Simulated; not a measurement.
# CeB6, PBE +U: a self-consistent calculation at fixed positions

Program: an electronic-structure code (development build), plane waves with its own PAW datasets. The cell matches entry 2103134 of the Crystallography Open Database, at 1.033 times its volume per atom.

## Input

Lengths are in Å, energies in eV and positions fractional. Keys for the starting density, mixing and convergence are left out.

```yaml
crystal:
  lattice:
    - [4.1834893, 0.0, 0.0]
    - [0.0, 4.1834893, 0.0]
    - [0.0, 0.0, 4.1834893]
  atoms:
    - { symbol: Ce, position: [0.5, 0.5, 0.5] }
    - { symbol: B, position: [0.0, 0.0, 0.2972] }
    - { symbol: B, position: [0.0, 0.0, 0.7028] }
    - { symbol: B, position: [0.2972, 0.0, 0.0] }
    - { symbol: B, position: [0.7028, 0.0, 0.0] }
    - { symbol: B, position: [0.0, 0.2972, 0.0] }
    - { symbol: B, position: [0.0, 0.7028, 0.0] }
kpoints:
  mp_grid: { grid: [4, 4, 4], shift: [0.5, 0.5, 0.5] }
magnetization:
  spin_polarized: true
scf:
  occupations: { method: fermi_dirac }
hamiltonian:
  pseudopotentials: { kind: paw }
  xc: pbe
  hubbard:
    projectors: all-electron-ortho-atomic
    sites: [{ species: Ce, l: f, u_eff: 6.39 }]
basis:
  ecutwfc: 420
```

## Result

- Free energy: -7513.7961 eV per cell, -1073.3994 eV per atom (its zero depends on the PAW datasets)
- Energy extrapolated to zero smearing: -7513.7775 eV per cell
- Valence electrons: 30
- k-points at the start of the run: 32 (the crystal's symmetry wasn't imposed)
- Spin: collinear
- Total spin moment of the cell: about 1.1 μB

Electrons near each atom are the smooth valence density's integral over a sphere (radii in Å: Ce 1.40, B 1.15). The spheres may overlap, only waves up to 11 Å⁻¹ are summed, and the values aren't ionic charges. The spin moments are the program's own, from other spheres that don't overlap.

| Atom | Electrons | Spin moment, μB |
|---|---|---|
| Ce 1 | 9.23 | 1.01 |
| B 2 | 3.55 | 0.00 |
| B 3 | 3.55 | 0.00 |
| B 4 | 3.55 | 0.00 |
| B 5 | 3.55 | 0.00 |
| B 6 | 3.55 | 0.00 |
| B 7 | 3.55 | 0.00 |

Eigenvalues of the Hubbard occupation matrices (spin up; spin down):

- Ce 1 4f: 0.01 0.01 0.01 0.01 0.01 0.01 1.00; 0.00 0.00 0.00 0.01 0.01 0.01 0.01

Long-wave Fourier components of the smooth valence density, as its integral over the cell times exp(-iG·r), in electrons:

| h k l | d, Å | Re | Im |
|---|---|---|---|
| 0 1 1 | 2.958 | 5.55 | 0.00 |
| 0 1 -1 | 2.958 | 5.55 | 0.00 |
| 1 0 1 | 2.958 | 5.55 | 0.00 |
| 1 0 -1 | 2.958 | 5.55 | 0.00 |
| 1 1 0 | 2.958 | 5.55 | 0.00 |
| 1 -1 0 | 2.958 | 5.55 | 0.00 |
| 1 1 1 | 2.415 | -4.64 | 0.00 |
| 1 1 -1 | 2.415 | -4.62 | 0.00 |
| 1 -1 1 | 2.415 | -4.62 | 0.00 |
| 1 -1 -1 | 2.415 | -4.62 | 0.00 |
| 0 0 2 | 2.092 | 3.38 | 0.00 |
| 0 2 0 | 2.092 | 3.38 | 0.00 |
| 2 0 0 | 2.092 | 3.38 | 0.00 |
| 0 1 2 | 1.871 | -1.18 | 0.00 |

This state isn't known to be the ground state. An open f shell has many self-consistent states, and a run often ends in a higher one.
